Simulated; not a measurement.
# Zr3GeO8, PBE: a self-consistent calculation at fixed positions

Program: an electronic-structure code (development build), plane waves with its own PAW datasets. The cell is strained, with displaced atoms. It was generated, and needn't be a real material.

## Input

Lengths are in Å, energies in eV and positions fractional. Keys for the starting density, mixing and convergence are left out.

```yaml
crystal:
  lattice:
    - [-0.056286, 4.930839, -0.03997]
    - [4.814565, -0.056286, 0.154691]
    - [2.217618, 2.479012, -5.008661]
  atoms:
    - { symbol: Zr, position: [0.499579, 0.505238, 0.989454] }
    - { symbol: Zr, position: [0.741661, 0.253459, 0.503769] }
    - { symbol: Zr, position: [0.248887, 0.744954, 0.501011] }
    - { symbol: Ge, position: [0.012959, 0.000384, 0.994535] }
    - { symbol: O, position: [0.540505, 0.533405, 0.320001] }
    - { symbol: O, position: [0.463876, 0.85172, 0.682528] }
    - { symbol: O, position: [0.132977, 0.132084, 0.316461] }
    - { symbol: O, position: [0.858639, 0.475907, 0.678189] }
    - { symbol: O, position: [0.290126, 0.310137, 0.823028] }
    - { symbol: O, position: [0.695732, 0.134486, 0.181681] }
    - { symbol: O, position: [0.874297, 0.873703, 0.822003] }
    - { symbol: O, position: [0.125748, 0.692848, 0.176597] }
kpoints:
  mp_grid: { grid: [4, 4, 4], shift: [0.0, 0.0, 0.5] }
magnetization:
  spin_polarized: false
scf:
  occupations: { method: fermi_dirac }
  lower_state_search: "off"
hamiltonian:
  pseudopotentials: { kind: paw }
  xc: pbe
basis:
  ecutwfc: 420
```

## Result

- Free energy: -21399.9090 eV per cell, -1783.3258 eV per atom (its zero depends on the PAW datasets)
- Energy extrapolated to zero smearing: -21399.9090 eV per cell
- Valence electrons: 98
- k-points at the start of the run: 32
- Spin: not polarised

Electrons near each atom are the smooth valence density's integral over a sphere (radii in Å: Zr 1.40, Ge 1.40, O 0.95). The spheres may overlap, only waves up to 11 Å⁻¹ are summed, and the values aren't ionic charges.

| Atom | Electrons |
|---|---|
| Zr 1 | 10.53 |
| Zr 2 | 10.71 |
| Zr 3 | 10.78 |
| Ge 4 | 15.28 |
| O 5 | 5.90 |
| O 6 | 5.91 |
| O 7 | 5.85 |
| O 8 | 5.97 |
| O 9 | 5.92 |
| O 10 | 5.81 |
| O 11 | 5.89 |
| O 12 | 5.84 |

Long-wave Fourier components of the smooth valence density, as the integral over the cell of the density times exp(-iG·r), in electrons:

| h k l | d, Å | Re | Im |
|---|---|---|---|
| 0 0 1 | 5.058 | 3.13 | 1.10 |
| 1 0 1 | 4.458 | 4.06 | -1.44 |
| 0 1 0 | 4.452 | 2.37 | 0.75 |
| 1 0 0 | 4.405 | 3.65 | -0.74 |
| 0 1 1 | 4.238 | 2.89 | -0.54 |
| 1 -1 0 | 3.480 | 6.58 | -0.80 |
| 1 1 1 | 3.404 | 6.05 | -1.86 |
| 1 -1 1 | 2.946 | 25.4 | 1.76 |
| 1 1 0 | 2.870 | 25.9 | 0.03 |
| 0 1 -1 | 2.847 | 9.75 | 0.29 |
| 1 0 2 | 2.803 | 8.47 | -0.84 |
| 1 -1 -1 | 2.794 | 25.5 | -1.52 |
| 1 1 2 | 2.780 | 24.6 | 0.41 |
| 1 0 -1 | 2.764 | 8.93 | -1.22 |

This state isn't known to be the ground state.
